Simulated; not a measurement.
# Cl6Ru2, PBE: a self-consistent calculation at fixed positions

Program: an electronic-structure code (development build), plane waves with its own PAW datasets. The cell is strained, with displaced atoms. It was generated, and needn't be a real material.

## Input

Lengths are in Å, energies in eV and positions fractional. Keys for the starting density, mixing and convergence are left out.

```yaml
crystal:
  lattice:
    - [6.324964, 0.010531, 0.053758]
    - [-3.153362, 5.308031, -0.050595]
    - [0.049616, -0.025274, 5.617019]
  atoms:
    - { symbol: Cl, position: [0.364122, 0.04182, 0.255097] }
    - { symbol: Cl, position: [0.285973, 0.301194, 0.748258] }
    - { symbol: Cl, position: [0.984264, 0.29787, 0.269008] }
    - { symbol: Cl, position: [0.695228, 0.992408, 0.703626] }
    - { symbol: Cl, position: [0.706674, 0.683209, 0.262502] }
    - { symbol: Cl, position: [0.980214, 0.684512, 0.718704] }
    - { symbol: Ru, position: [0.01139, 0.005766, 0.002138] }
    - { symbol: Ru, position: [0.998161, 0.979447, 0.49595] }
kpoints:
  mp_grid: { grid: [4, 4, 3], shift: [0.5, 0.0, 0.5] }
magnetization:
  spin_polarized: false
scf:
  occupations: { method: fermi_dirac }
  lower_state_search: "off"
hamiltonian:
  pseudopotentials: { kind: paw }
  xc: pbe
basis:
  ecutwfc: 420
```

## Result

- Free energy: -18237.8806 eV per cell, -2279.7351 eV per atom (its zero depends on the PAW datasets)
- Energy extrapolated to zero smearing: -18237.7989 eV per cell
- Valence electrons: 74
- k-points at the start of the run: 24
- Spin: not polarised

Electrons near each atom are the smooth valence density's integral over a sphere (radii in Å: Cl 1.28, Ru 1.40). The spheres may overlap, only waves up to 11 Å⁻¹ are summed, and the values aren't ionic charges.

| Atom | Electrons |
|---|---|
| Cl 1 | 6.13 |
| Cl 2 | 6.30 |
| Cl 3 | 6.23 |
| Cl 4 | 6.23 |
| Cl 5 | 6.29 |
| Cl 6 | 6.33 |
| Ru 7 | 15.06 |
| Ru 8 | 15.51 |

Long-wave Fourier components of the smooth valence density, as the integral over the cell of the density times exp(-iG·r), in electrons:

| h k l | d, Å | Re | Im |
|---|---|---|---|
| 0 0 1 | 5.616 | -4.11 | -0.87 |
| 1 0 0 | 5.443 | 29.5 | 1.40 |
| 1 -1 0 | 5.426 | 29.9 | -2.20 |
| 0 1 0 | 5.313 | 29.5 | -0.36 |
| 1 -1 1 | 3.941 | -0.40 | 1.08 |
| 1 0 1 | 3.929 | 0.33 | -1.34 |
| 1 0 -1 | 3.889 | -1.96 | -3.79 |
| 0 1 -1 | 3.877 | 0.61 | -1.98 |
| 1 -1 -1 | 3.865 | 1.51 | -0.63 |
| 0 1 1 | 3.842 | -1.97 | -3.02 |
| 2 -1 0 | 3.162 | 12.2 | -1.21 |
| 1 1 0 | 3.095 | 6.77 | 0.77 |
| 1 -2 0 | 3.086 | 8.92 | -2.18 |
| 0 0 2 | 2.808 | -0.08 | -1.38 |

This state isn't known to be the ground state.
